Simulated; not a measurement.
# S8Cu4Cd2Ge2, a composed functional: a self-consistent calculation at fixed positions

Program: an electronic-structure code (development build), plane waves with its own PAW datasets. The cell is strained, with displaced atoms. It was generated, and needn't be a real material.

## Input

Lengths are in Å, energies in eV and positions fractional. Keys for the starting density, mixing and convergence are left out.

```yaml
crystal:
  lattice:
    - [7.560183, 0.068798, 0.069454]
    - [0.058629, 6.533512, -0.119235]
    - [0.056876, -0.114579, 6.332831]
  atoms:
    - { symbol: S, position: [0.227096, 0.338768, 0.364876] }
    - { symbol: S, position: [0.274973, 0.657237, 0.861308] }
    - { symbol: S, position: [0.78556, 0.340908, 0.359369] }
    - { symbol: S, position: [0.725792, 0.667484, 0.852003] }
    - { symbol: S, position: [0.999373, 0.182542, 0.842601] }
    - { symbol: S, position: [0.504016, 0.800594, 0.3407] }
    - { symbol: Cu, position: [0.256742, 0.318204, 0.003832] }
    - { symbol: Cu, position: [0.242923, 0.680006, 0.507623] }
    - { symbol: Cu, position: [0.742907, 0.325924, 0.996909] }
    - { symbol: Cu, position: [0.754702, 0.684022, 0.507749] }
    - { symbol: S, position: [0.999765, 0.846147, 0.388869] }
    - { symbol: S, position: [0.498815, 0.152997, 0.896436] }
    - { symbol: Cd, position: [0.999873, 0.855173, 0.987322] }
    - { symbol: Cd, position: [0.499881, 0.141954, 0.491056] }
    - { symbol: Ge, position: [0.006138, 0.180565, 0.485525] }
    - { symbol: Ge, position: [0.48905, 0.823866, 0.981711] }
kpoints:
  mp_grid: { grid: [3, 3, 3], shift: [0.5, 0.5, 0.5] }
magnetization:
  spin_polarized: false
scf:
  occupations: { method: gaussian, width: 0.0186 }
  lower_state_search: "off"
hamiltonian:
  pseudopotentials: { kind: paw }
  xc: { exchange: slater, correlation: pbe }
basis:
  ecutwfc: 420
```

## Result

- Free energy: -57410.9681 eV per cell, -3588.1855 eV per atom (its zero depends on the PAW datasets)
- Energy extrapolated to zero smearing: -57410.9681 eV per cell
- Valence electrons: 192
- k-points at the start of the run: 14
- Spin: not polarised

Electrons near each atom are the smooth valence density's integral over a sphere (radii in Å: S 1.32, Cu 1.40, Cd 1.40, Ge 1.40). The spheres may overlap, only waves up to 11 Å⁻¹ are summed, and the values aren't ionic charges.

| Atom | Electrons |
|---|---|
| S 1 | 5.45 |
| S 2 | 5.49 |
| S 3 | 5.41 |
| S 4 | 5.45 |
| S 5 | 5.42 |
| S 6 | 5.39 |
| Cu 7 | 18.74 |
| Cu 8 | 18.71 |
| Cu 9 | 18.67 |
| Cu 10 | 18.80 |
| S 11 | 5.40 |
| S 12 | 5.45 |
| Cd 13 | 18.85 |
| Cd 14 | 18.77 |
| Ge 15 | 13.57 |
| Ge 16 | 13.53 |

Long-wave Fourier components of the smooth valence density, as the integral over the cell of the density times exp(-iG·r), in electrons:

| h k l | d, Å | Re | Im |
|---|---|---|---|
| 1 0 0 | 7.558 | 0.09 | -1.30 |
| 0 1 0 | 6.529 | 1.88 | 0.72 |
| 0 0 1 | 6.329 | -0.11 | 2.34 |
| 1 1 0 | 4.987 | -0.74 | 3.65 |
| 1 0 1 | 4.898 | 2.91 | -0.92 |
| 1 -1 0 | 4.896 | 0.48 | -4.98 |
| 1 0 -1 | 4.808 | 4.34 | 0.02 |
| 0 1 -1 | 4.630 | 5.31 | -14.7 |
| 0 1 1 | 4.464 | -5.76 | -14.8 |
| 1 -1 1 | 3.949 | 9.36 | -1.39 |
| 1 1 -1 | 3.947 | 11.1 | -1.86 |
| 1 1 1 | 3.888 | 11.0 | 1.23 |
| 1 -1 -1 | 3.801 | 8.29 | -2.21 |
| 2 0 0 | 3.779 | -10.8 | 0.62 |

This state isn't known to be the ground state.
